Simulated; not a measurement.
# Zr2Si2Se2, a composed functional: a self-consistent calculation at fixed positions

Program: an electronic-structure code (development build), plane waves with its own PAW datasets. The cell is a known structure type with other elements put in, then strained and with its atoms displaced. It was generated, and needn't be a real material.

## Input

Lengths are in Å, energies in eV and positions fractional. Keys for the starting density, mixing and convergence are left out.

```yaml
crystal:
  lattice:
    - [3.566537, -0.014205, -0.014626]
    - [-0.014205, 3.563307, -0.017892]
    - [-0.033523, -0.041008, 8.089718]
  atoms:
    - { symbol: Zr, position: [0.971592, 0.586822, 0.260003] }
    - { symbol: Zr, position: [0.481063, 0.055782, 0.735054] }
    - { symbol: Si, position: [0.0342, 0.058716, 0.006146] }
    - { symbol: Si, position: [0.523332, 0.51273, 0.984113] }
    - { symbol: Se, position: [0.050193, 0.586757, 0.621732] }
    - { symbol: Se, position: [0.524697, 0.000984, 0.384604] }
kpoints:
  mp_grid: { grid: [5, 5, 3], shift: [0.0, 0.0, 0.5] }
magnetization:
  spin_polarized: false
scf:
  occupations: { method: methfessel_paxton, width: 0.028 }
  lower_state_search: "off"
hamiltonian:
  pseudopotentials: { kind: paw }
  xc: { exchange: { rpbe: 0.65, slater: 0.35 }, correlation: lda }
basis:
  ecutwfc: 420
```

## Result

- Free energy: -20574.5800 eV per cell, -3429.0967 eV per atom (its zero depends on the PAW datasets)
- Energy extrapolated to zero smearing: -20574.5799 eV per cell
- Valence electrons: 64
- k-points at the start of the run: 38
- Spin: not polarised

Electrons near each atom are the smooth valence density's integral over a sphere (radii in Å: Zr 1.40, Si 1.40, Se 1.40). The spheres may overlap, only waves up to 11 Å⁻¹ are summed, and the values aren't ionic charges.

| Atom | Electrons |
|---|---|
| Zr 1 | 10.30 |
| Zr 2 | 10.35 |
| Si 3 | 3.68 |
| Si 4 | 3.70 |
| Se 5 | 15.42 |
| Se 6 | 15.42 |

Long-wave Fourier components of the smooth valence density, as the integral over the cell of the density times exp(-iG·r), in electrons:

| h k l | d, Å | Re | Im |
|---|---|---|---|
| 0 0 1 | 8.089 | -17.0 | 0.62 |
| 0 0 2 | 4.045 | -9.54 | -0.32 |
| 1 0 0 | 3.566 | -0.54 | -1.58 |
| 0 1 0 | 3.563 | 2.26 | 6.97 |
| 1 0 -1 | 3.273 | -4.82 | -0.85 |
| 0 1 -1 | 3.273 | -3.28 | -1.75 |
| 1 0 1 | 3.253 | 6.41 | 3.20 |
| 0 1 1 | 3.249 | -0.41 | -7.66 |
| 0 0 3 | 2.696 | 16.3 | -0.52 |
| 0 1 -2 | 2.687 | -4.25 | -18.1 |
| 1 0 -2 | 2.686 | 4.19 | 18.0 |
| 1 0 2 | 2.664 | -5.75 | -18.5 |
| 0 1 2 | 2.660 | 5.02 | 16.1 |
| 1 -1 0 | 2.531 | -25.6 | -6.06 |

This state isn't known to be the ground state.
